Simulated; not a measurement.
# Sm3Pt3Hg3, PBE: a self-consistent calculation at fixed positions

Program: an electronic-structure code (development build), plane waves with its own PAW datasets. The cell is a known structure type with other elements put in, then strained and with its atoms displaced. It was generated, and needn't be a real material.

## Input

Lengths are in Å, energies in eV and positions fractional. Keys for the starting density, mixing and convergence are left out.

```yaml
crystal:
  lattice:
    - [3.832253, 6.543121, -0.045658]
    - [-3.840617, 6.54795, -0.097457]
    - [0.025896, -0.041308, 3.912197]
  atoms:
    - { symbol: Sm, position: [0.634766, 0.437495, 0.509635] }
    - { symbol: Sm, position: [0.433832, 0.972619, 0.449052] }
    - { symbol: Sm, position: [0.983578, 0.614562, 0.45916] }
    - { symbol: Pt, position: [0.963896, 0.078464, 0.485229] }
    - { symbol: Pt, position: [0.329707, 0.335856, 0.988312] }
    - { symbol: Pt, position: [0.668274, 0.683205, 0.990034] }
    - { symbol: Hg, position: [0.249934, 0.775654, 0.944712] }
    - { symbol: Hg, position: [0.697694, 0.025626, 0.070174] }
    - { symbol: Hg, position: [0.993118, 0.247043, 0.011551] }
kpoints:
  mp_grid: { grid: [3, 3, 5], shift: [0.5, 0.0, 0.5] }
magnetization:
  spin_polarized: false
scf:
  occupations: { method: fermi_dirac }
  lower_state_search: "off"
hamiltonian:
  pseudopotentials: { kind: paw }
  xc: pbe
basis:
  ecutwfc: 420
```

## Result

- Free energy: -103733.4858 eV per cell, -11525.9429 eV per atom (its zero depends on the PAW datasets)
- Energy extrapolated to zero smearing: -103732.3225 eV per cell
- Valence electrons: 162
- k-points at the start of the run: 23
- Spin: not polarised

Electrons near each atom are the smooth valence density's integral over a sphere (radii in Å: Sm 1.40, Pt 1.40, Hg 1.40). The spheres may overlap, only waves up to 11 Å⁻¹ are summed, and the values aren't ionic charges.

| Atom | Electrons |
|---|---|
| Sm 1 | 13.89 |
| Sm 2 | 13.86 |
| Sm 3 | 13.71 |
| Pt 4 | 17.32 |
| Pt 5 | 16.92 |
| Pt 6 | 17.23 |
| Hg 7 | 18.65 |
| Hg 8 | 18.83 |
| Hg 9 | 19.04 |

Long-wave Fourier components of the smooth valence density, as its integral over the cell times exp(-iG·r), in electrons:

| h k l | d, Å | Re | Im |
|---|---|---|---|
| 0 1 0 | 6.622 | 10.8 | -3.74 |
| 1 0 0 | 6.616 | 4.17 | 9.49 |
| 1 1 0 | 6.544 | 3.33 | -12.1 |
| 0 0 1 | 3.911 | 24.4 | -7.31 |
| 1 -1 0 | 3.836 | 0.06 | 15.5 |
| 1 2 0 | 3.794 | 9.43 | -1.23 |
| 2 1 0 | 3.791 | 19.0 | -13.7 |
| 0 1 -1 | 3.401 | 4.37 | 7.95 |
| 1 1 -1 | 3.390 | -11.9 | -4.29 |
| 1 0 1 | 3.368 | 0.95 | -8.86 |
| 1 0 -1 | 3.366 | -17.4 | -6.85 |
| 0 1 1 | 3.335 | -4.86 | -8.94 |
| 1 1 1 | 3.326 | -1.71 | 12.8 |
| 0 2 0 | 3.311 | -3.64 | -8.20 |

This state isn't known to be the ground state.
